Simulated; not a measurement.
# Ce3GaPd3, PBE: a self-consistent calculation at fixed positions

Program: an electronic-structure code (development build), plane waves with its own PAW datasets. The cell is a known structure type with other elements put in, then strained and with its atoms displaced. It was generated, and needn't be a real material.

## Input

Lengths are in Å, energies in eV and positions fractional. Keys for the starting density, mixing and convergence are left out.

```yaml
crystal:
  lattice:
    - [5.671461, -0.086576, -0.009457]
    - [-0.086576, 5.55293, 0.116848]
    - [-0.009457, 0.116848, 5.52846]
  atoms:
    - { symbol: Ce, position: [0.507746, 0.502244, 0.990505] }
    - { symbol: Ce, position: [0.021312, 0.488366, 0.511286] }
    - { symbol: Ce, position: [0.491315, 0.998837, 0.515545] }
    - { symbol: Ga, position: [0.504978, 0.492972, 0.488679] }
    - { symbol: Pd, position: [0.490487, 0.025698, 0.991647] }
    - { symbol: Pd, position: [0.018508, 0.503223, 0.978877] }
    - { symbol: Pd, position: [0.997447, 0.984838, 0.488345] }
kpoints:
  mp_grid: { grid: [3, 3, 3], shift: [0.5, 0.0, 0.5] }
magnetization:
  spin_polarized: false
scf:
  occupations: { method: fermi_dirac }
  lower_state_search: "off"
hamiltonian:
  pseudopotentials: { kind: paw }
  xc: pbe
basis:
  ecutwfc: 420
```

## Result

- Free energy: -44427.7102 eV per cell, -6346.8157 eV per atom (its zero depends on the PAW datasets)
- Energy extrapolated to zero smearing: -44427.4422 eV per cell
- Valence electrons: 103
- k-points at the start of the run: 14
- Spin: not polarised

Electrons near each atom are the smooth valence density's integral over a sphere (radii in Å: Ce 1.40, Ga 1.40, Pd 1.40). The spheres may overlap, only waves up to 11 Å⁻¹ are summed, and the values aren't ionic charges.

| Atom | Electrons |
|---|---|
| Ce 1 | 9.52 |
| Ce 2 | 9.53 |
| Ce 3 | 9.52 |
| Ga 4 | 12.53 |
| Pd 5 | 17.36 |
| Pd 6 | 17.32 |
| Pd 7 | 17.29 |

Long-wave Fourier components of the smooth valence density, as its integral over the cell times exp(-iG·r), in electrons:

| h k l | d, Å | Re | Im |
|---|---|---|---|
| 1 0 0 | 5.669 | -4.68 | -3.43 |
| 0 1 0 | 5.547 | -4.71 | -1.70 |
| 0 0 1 | 5.525 | -4.51 | 2.96 |
| 1 -1 0 | 4.027 | -9.60 | -2.78 |
| 0 1 1 | 4.000 | -9.87 | -3.91 |
| 1 0 -1 | 3.962 | -10.4 | -1.64 |
| 1 0 1 | 3.952 | -9.66 | -1.11 |
| 1 1 0 | 3.905 | -9.64 | 4.60 |
| 0 1 -1 | 3.835 | -9.76 | -0.70 |
| 1 -1 -1 | 3.306 | -30.6 | 3.63 |
| 1 1 1 | 3.232 | -30.8 | -3.29 |
| 1 -1 1 | 3.206 | -30.6 | -5.18 |
| 1 1 -1 | 3.148 | -30.2 | 5.44 |
| 2 0 0 | 2.835 | 54.1 | -2.49 |

This state isn't known to be the ground state.
